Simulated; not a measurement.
# Bi2O6Al, PBE with spin-orbit coupling: a self-consistent calculation at fixed positions

Program: an electronic-structure code (development build), plane waves with its own PAW datasets. The cell is a crystal's, with a point defect. It was generated, and needn't be a real material.

## Input

Lengths are in Å, energies in eV and positions fractional. Keys for the starting density, mixing and convergence are left out.

```yaml
crystal:
  lattice:
    - [2.678548, 4.826151, -0.058923]
    - [-2.680609, 4.827341, -0.022371]
    - [-0.029671, -3.256811, 4.531361]
  atoms:
    - { symbol: Bi, position: [0.979523, 0.001332, 0.992869] }
    - { symbol: Bi, position: [0.475197, 0.513949, 0.443656] }
    - { symbol: O, position: [0.478874, 0.418045, 0.818153] }
    - { symbol: O, position: [0.962601, 0.440611, 0.910084] }
    - { symbol: O, position: [0.409904, 0.925859, 0.837732] }
    - { symbol: O, position: [0.424229, 0.954222, 0.359199] }
    - { symbol: O, position: [0.872969, 0.990807, 0.347813] }
    - { symbol: O, position: [0.944489, 0.475866, 0.36136] }
    - { symbol: Al, position: [0.74393, 0.731444, 0.197319] }
kpoints:
  mp_grid: { grid: [4, 4, 4], shift: [0.5, 0.5, 0.0] }
magnetization:
  noncollinear: true
  spin_orbit: true
scf:
  occupations: { method: gaussian, width: 0.0271 }
hamiltonian:
  pseudopotentials: { kind: paw_fr }
  xc: pbe
basis:
  ecutwfc: 420
```

## Result

- Free energy: -28810.0965 eV per cell, -3201.1218 eV per atom (its zero depends on the PAW datasets)
- Energy extrapolated to zero smearing: -28810.0929 eV per cell
- Valence electrons: 69
- k-points at the start of the run: 32
- Spin: spinor wavefunctions, with every site's spin moment under 0.01 μB

Electrons near each atom are the smooth valence density's integral over a sphere (radii in Å: Bi 1.40, O 0.95, Al 1.40). The spheres may overlap, only waves up to 11 Å⁻¹ are summed, and the values aren't ionic charges.

| Atom | Electrons |
|---|---|
| Bi 1 | 12.57 |
| Bi 2 | 12.53 |
| O 3 | 5.37 |
| O 4 | 5.45 |
| O 5 | 5.44 |
| O 6 | 5.58 |
| O 7 | 5.75 |
| O 8 | 5.70 |
| Al 9 | 5.08 |

Long-wave Fourier components of the smooth valence density, as its integral over the cell times exp(-iG·r), in electrons:

| h k l | d, Å | Re | Im |
|---|---|---|---|
| 1 1 -1 | 4.570 | -0.84 | -2.29 |
| 0 0 1 | 4.503 | 0.55 | -4.91 |
| 0 1 0 | 4.433 | 0.30 | 0.94 |
| 1 0 0 | 4.398 | -0.45 | 1.88 |
| 1 1 0 | 3.896 | 10.8 | -4.60 |
| 1 0 -1 | 3.886 | 10.9 | 5.36 |
| 0 1 -1 | 3.844 | 9.10 | 0.31 |
| 1 1 -2 | 2.790 | 5.66 | 1.03 |
| 1 2 -1 | 2.759 | 5.83 | -0.63 |
| 2 1 -1 | 2.758 | 7.08 | -1.25 |
| 0 1 1 | 2.745 | 10.9 | -4.76 |
| 1 0 1 | 2.714 | 15.3 | -4.20 |
| 1 -1 0 | 2.679 | 4.47 | 2.47 |
| 2 1 -2 | 2.375 | 4.69 | 6.92 |

A later search on this cell and these settings reached a state 53 meV per atom lower, so the state above isn't the ground state.
